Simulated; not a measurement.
# Co2Au4, PBE: a self-consistent calculation at fixed positions

Program: an electronic-structure code (development build), plane waves with its own PAW datasets. The cell is a known structure type with other elements put in, at an estimated volume. It was generated, and needn't be a real material.

## Input

Lengths are in Å, energies in eV and positions fractional. Keys for the starting density, mixing and convergence are left out.

```yaml
crystal:
  lattice:
    - [5.37193, 0.0, 0.0]
    - [0.0, 5.956422, 0.0]
    - [0.0, 0.0, 3.136474]
  atoms:
    - { symbol: Co, position: [0.0, 0.0, 0.0] }
    - { symbol: Co, position: [0.5, 0.5, 0.5] }
    - { symbol: Au, position: [0.278, 0.362, 0.0] }
    - { symbol: Au, position: [0.722, 0.638, 0.0] }
    - { symbol: Au, position: [0.778, 0.138, 0.5] }
    - { symbol: Au, position: [0.222, 0.862, 0.5] }
kpoints:
  mp_grid: { grid: [4, 3, 6], shift: [0.5, 0.5, 0.0] }
magnetization:
  spin_polarized: false
scf:
  occupations: { method: fermi_dirac, width: 0.0282 }
  lower_state_search: "off"
hamiltonian:
  pseudopotentials: { kind: paw }
  xc: pbe
basis:
  ecutwfc: 420
```

## Result

- Free energy: -62839.4699 eV per cell, -10473.2450 eV per atom (its zero depends on the PAW datasets)
- Energy extrapolated to zero smearing: -62839.4603 eV per cell
- Valence electrons: 110
- k-points at the start of the run: 16
- Spin: not polarised

Electrons near each atom are the smooth valence density's integral over a sphere (radii in Å: Co 1.39, Au 1.40). The spheres may overlap, only waves up to 11 Å⁻¹ are summed, and the values aren't ionic charges.

| Atom | Electrons |
|---|---|
| Co 1 | 18.52 |
| Co 2 | 18.52 |
| Au 3 | 18.22 |
| Au 4 | 18.22 |
| Au 5 | 18.22 |
| Au 6 | 18.22 |

Long-wave Fourier components of the smooth valence density, as its integral over the cell times exp(-iG·r), in electrons:

| h k l | d, Å | Re | Im |
|---|---|---|---|
| 1 1 0 | 3.989 | 34.8 | 0.00 |
| 1 -1 0 | 3.989 | 34.8 | 0.00 |
| 0 2 0 | 2.978 | 17.7 | 0.00 |
| 0 1 1 | 2.775 | -3.97 | 0.00 |
| 0 1 -1 | 2.775 | -3.97 | 0.00 |
| 1 0 1 | 2.709 | 16.4 | 0.00 |
| 1 0 -1 | 2.709 | 16.4 | 0.00 |
| 2 0 0 | 2.686 | -15.5 | 0.00 |
| 1 2 0 | 2.605 | 39.3 | 0.00 |
| 1 -2 0 | 2.605 | -39.3 | 0.00 |
| 1 1 1 | 2.466 | -28.7 | 0.00 |
| 1 1 -1 | 2.466 | -28.7 | 0.00 |
| 1 -1 1 | 2.466 | 28.7 | 0.00 |
| 1 -1 -1 | 2.466 | 28.7 | 0.00 |

This state isn't known to be the ground state.
